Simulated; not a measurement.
# Lu2Al2B2, a composed functional: a self-consistent calculation at fixed positions

Program: an electronic-structure code (development build), plane waves with its own PAW datasets. The cell is a known structure type with other elements put in, then strained and with its atoms displaced. It was generated, and needn't be a real material.

## Input

Lengths are in Å, energies in eV and positions fractional. Keys for the starting density, mixing and convergence are left out.

```yaml
crystal:
  lattice:
    - [3.480775, 0.032266, -0.021177]
    - [1.670316, -7.444993, 0.018654]
    - [0.020518, 0.013047, -3.355153]
  atoms:
    - { symbol: Lu, position: [0.908094, 0.18514, 0.751664] }
    - { symbol: Lu, position: [0.08405, 0.819622, 0.25259] }
    - { symbol: Al, position: [0.30092, 0.400095, 0.256359] }
    - { symbol: Al, position: [0.696323, 0.596097, 0.743908] }
    - { symbol: B, position: [0.460133, 0.072195, 0.254352] }
    - { symbol: B, position: [0.522799, 0.930931, 0.759161] }
kpoints:
  mp_grid: { grid: [5, 3, 5], shift: [0.0, 0.0, 0.0] }
magnetization:
  spin_polarized: false
scf:
  occupations: { method: fermi_dirac, width: 0.0811 }
  lower_state_search: "off"
hamiltonian:
  pseudopotentials: { kind: paw }
  xc:
    exchange: { pbe: { weight: 1.0, kappa: 0.891, mu: 0.1417 } }
    correlation: pbesol
basis:
  ecutwfc: 420
```

## Result

- Free energy: -30641.8400 eV per cell, -5106.9733 eV per atom (its zero depends on the PAW datasets)
- Energy extrapolated to zero smearing: -30641.7972 eV per cell
- Valence electrons: 62
- k-points at the start of the run: 38
- Spin: not polarised

Electrons near each atom are the smooth valence density's integral over a sphere (radii in Å: Lu 1.40, Al 1.40, B 1.15). The spheres may overlap, only waves up to 11 Å⁻¹ are summed, and the values aren't ionic charges.

| Atom | Electrons |
|---|---|
| Lu 1 | 23.28 |
| Lu 2 | 23.26 |
| Al 3 | 2.19 |
| Al 4 | 2.16 |
| B 5 | 2.87 |
| B 6 | 2.86 |

Long-wave Fourier components of the smooth valence density, as its integral over the cell times exp(-iG·r), in electrons:

| h k l | d, Å | Re | Im |
|---|---|---|---|
| 0 1 0 | 7.460 | 20.1 | -0.38 |
| 0 2 0 | 3.730 | -22.5 | 0.74 |
| 1 0 0 | 3.403 | 27.7 | 0.59 |
| 1 1 0 | 3.375 | 26.9 | 0.14 |
| 0 0 1 | 3.355 | -0.13 | 0.00 |
| 0 1 -1 | 3.068 | -29.9 | 0.10 |
| 0 1 1 | 3.051 | 29.9 | -0.84 |
| 1 -1 0 | 2.877 | -5.74 | -0.31 |
| 1 2 0 | 2.827 | -7.04 | -0.02 |
| 0 2 -1 | 2.504 | -21.3 | 0.41 |
| 0 3 0 | 2.487 | -28.5 | 1.29 |
| 0 2 1 | 2.485 | 21.3 | -0.87 |
| 1 0 1 | 2.405 | -16.1 | -0.18 |
| 1 1 1 | 2.391 | 17.0 | -0.05 |

This state isn't known to be the ground state.
